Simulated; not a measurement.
# As4Pa2, LDA with spin-orbit coupling: a self-consistent calculation at fixed positions

Program: an electronic-structure code (development build), plane waves with its own PAW datasets. The cell is strained, with displaced atoms. It was generated, and needn't be a real material.

## Input

Lengths are in Å, energies in eV and positions fractional. Keys for the starting density, mixing and convergence are left out.

```yaml
crystal:
  lattice:
    - [3.944721, -0.121293, -0.046718]
    - [-0.121293, 3.928924, 0.025911]
    - [-0.095685, 0.053069, 8.722626]
  atoms:
    - { symbol: As, position: [0.001694, 0.494778, 0.333533] }
    - { symbol: As, position: [0.506604, 0.993156, 0.672387] }
    - { symbol: As, position: [0.992089, 0.979825, 0.003638] }
    - { symbol: As, position: [0.497499, 0.509881, 0.004178] }
    - { symbol: Pa, position: [0.018621, 0.497381, 0.740329] }
    - { symbol: Pa, position: [0.507762, 0.992027, 0.264208] }
kpoints:
  mp_grid: { grid: [5, 5, 2], shift: [0.5, 0.0, 0.5] }
magnetization:
  noncollinear: true
  spin_orbit: true
scf:
  occupations: { method: gaussian, width: 0.2044 }
hamiltonian:
  pseudopotentials: { kind: paw_fr }
  xc: lda
basis:
  ecutwfc: 420
```

## Result

- Free energy: -45808.3636 eV per cell, -7634.7273 eV per atom (its zero depends on the PAW datasets)
- Energy extrapolated to zero smearing: -45808.3086 eV per cell
- Valence electrons: 86
- k-points at the start of the run: 25
- Spin: spinor wavefunctions, with every site's spin moment under 0.01 μB

Electrons near each atom are the smooth valence density's integral over a sphere (radii in Å: As 1.40, Pa 1.40). The spheres may overlap, only waves up to 11 Å⁻¹ are summed, and the values aren't ionic charges.

| Atom | Electrons |
|---|---|
| As 1 | 14.30 |
| As 2 | 14.30 |
| As 3 | 14.16 |
| As 4 | 14.17 |
| Pa 5 | 9.72 |
| Pa 6 | 9.73 |

Long-wave Fourier components of the smooth valence density, as its integral over the cell times exp(-iG·r), in electrons:

| h k l | d, Å | Re | Im |
|---|---|---|---|
| 0 0 1 | 8.720 | 12.9 | -0.42 |
| 0 0 2 | 4.360 | -4.03 | -0.28 |
| 1 0 0 | 3.938 | -0.05 | 0.27 |
| 0 1 0 | 3.923 | -0.08 | 2.55 |
| 1 0 -1 | 3.620 | -0.75 | 7.56 |
| 0 1 1 | 3.593 | -0.16 | 9.44 |
| 0 1 -1 | 3.562 | 0.42 | -5.43 |
| 1 0 1 | 3.560 | 0.32 | -7.21 |
| 1 0 -2 | 2.955 | 0.25 | -15.3 |
| 0 1 2 | 2.933 | 0.04 | -14.0 |
| 0 0 3 | 2.907 | 41.2 | -2.63 |
| 0 1 -2 | 2.900 | -1.32 | 17.1 |
| 1 0 2 | 2.891 | 0.96 | 16.1 |
| 1 -1 0 | 2.869 | -8.52 | 2.26 |

This state isn't known to be the ground state.
